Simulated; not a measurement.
# Cl3Pt, PBE: a self-consistent calculation at fixed positions

Program: an electronic-structure code (development build), plane waves with its own PAW datasets. The cell is a known structure type with other elements put in, at an estimated volume. It was generated, and needn't be a real material.

## Input

Lengths are in Å, energies in eV and positions fractional. Keys for the starting density, mixing and convergence are left out.

```yaml
crystal:
  lattice:
    - [4.18383, 0.0, 0.0]
    - [0.0, 4.18383, 0.0]
    - [0.0, 0.0, 4.18383]
  atoms:
    - { symbol: Cl, position: [0.0, 0.5, 0.5] }
    - { symbol: Cl, position: [0.5, 0.0, 0.5] }
    - { symbol: Cl, position: [0.5, 0.5, 0.0] }
    - { symbol: Pt, position: [0.0, 0.0, 0.0] }
kpoints:
  mp_grid: { grid: [4, 4, 4], shift: [0.5, 0.5, 0.5] }
magnetization:
  spin_polarized: false
scf:
  occupations: { method: fermi_dirac }
  lower_state_search: "off"
hamiltonian:
  pseudopotentials: { kind: paw }
  xc: pbe
basis:
  ecutwfc: 420
```

## Result

- Free energy: -15757.5586 eV per cell, -3939.3897 eV per atom (its zero depends on the PAW datasets)
- Energy extrapolated to zero smearing: -15757.4284 eV per cell
- Valence electrons: 39
- k-points at the start of the run: 4
- Spin: not polarised

Electrons near each atom are the smooth valence density's integral over a sphere (radii in Å: Cl 1.28, Pt 1.40). The spheres may overlap, only waves up to 11 Å⁻¹ are summed, and the values aren't ionic charges.

| Atom | Electrons |
|---|---|
| Cl 1 | 6.05 |
| Cl 2 | 6.05 |
| Cl 3 | 6.05 |
| Pt 4 | 16.39 |

Long-wave Fourier components of the smooth valence density, as the integral over the cell of the density times exp(-iG·r), in electrons:

| h k l | d, Å | Re | Im |
|---|---|---|---|
| 0 0 1 | 4.184 | 8.66 | 0.00 |
| 0 1 0 | 4.184 | 8.66 | 0.00 |
| 1 0 0 | 4.184 | 8.66 | 0.00 |
| 0 1 1 | 2.958 | 7.32 | 0.00 |
| 0 1 -1 | 2.958 | 7.32 | 0.00 |
| 1 0 1 | 2.958 | 7.32 | 0.00 |
| 1 0 -1 | 2.958 | 7.32 | 0.00 |
| 1 1 0 | 2.958 | 7.32 | 0.00 |
| 1 -1 0 | 2.958 | 7.32 | 0.00 |
| 1 1 1 | 2.416 | 15.6 | 0.00 |
| 1 1 -1 | 2.416 | 15.6 | 0.00 |
| 1 -1 1 | 2.416 | 15.6 | 0.00 |
| 1 -1 -1 | 2.416 | 15.6 | 0.00 |
| 0 0 2 | 2.092 | 11.8 | 0.00 |

This state isn't known to be the ground state.
